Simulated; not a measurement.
# Sn, PBE: a self-consistent calculation at fixed positions

Program: an electronic-structure code (development build), plane waves with its own PAW datasets. The system is an isolated atom, molecule or cluster in a periodic box.

## Input

Lengths are in Å, energies in eV and positions fractional. Keys for the starting density, mixing and convergence are left out.

```yaml
crystal:
  lattice:
    - [11.308793, 0.0, 0.0]
    - [0.0, 9.574054, 0.0]
    - [0.0, 0.0, 10.961542]
  atoms:
    - { symbol: Sn, position: [0.339254, 0.398299, 0.615106] }
kpoints:
  mp_grid: { grid: [1, 1, 1], shift: [0.0, 0.0, 0.0] }
magnetization:
  spin_polarized: false
scf:
  occupations: { method: fermi_dirac }
  lower_state_search: "off"
hamiltonian:
  pseudopotentials: { kind: paw }
  xc: pbe
basis:
  ecutwfc: 420
```

## Result

- Free energy: -6020.7639 eV per cell, -6020.7639 eV per atom (its zero depends on the PAW datasets)
- Energy extrapolated to zero smearing: -6020.5729 eV per cell
- Valence electrons: 14
- k-points at the start of the run: 1
- Spin: not polarised

Electrons near each atom are the smooth valence density's integral over a sphere (radii in Å: Sn 1.40). The spheres may overlap, only waves up to 11 Å⁻¹ are summed, and the values aren't ionic charges.

| Atom | Electrons |
|---|---|
| Sn 1 | 11.96 |

Long-wave Fourier components of the smooth valence density, as its integral over the cell times exp(-iG·r), in electrons:

| h k l | d, Å | Re | Im |
|---|---|---|---|
| 1 0 0 | 11.309 | -7.07 | -11.3 |
| 0 0 1 | 10.961 | -9.93 | 8.77 |
| 0 1 0 | 9.574 | -10.5 | -7.78 |
| 1 0 1 | 7.871 | 12.1 | 3.57 |
| 1 0 -1 | 7.871 | -2.04 | 12.5 |
| 1 1 0 | 7.307 | -0.97 | 12.4 |
| 1 -1 0 | 7.307 | 11.6 | 4.51 |
| 0 1 1 | 7.211 | 12.4 | -1.04 |
| 0 1 -1 | 7.211 | 2.57 | 12.1 |
| 1 1 1 | 6.080 | -7.12 | -9.47 |
| 1 1 -1 | 6.080 | 8.51 | -8.25 |
| 1 -1 1 | 6.080 | -11.1 | 4.09 |
| 1 -1 -1 | 6.080 | -5.44 | -10.5 |
| 2 0 0 | 5.654 | -5.02 | 10.4 |

This state isn't known to be the ground state.
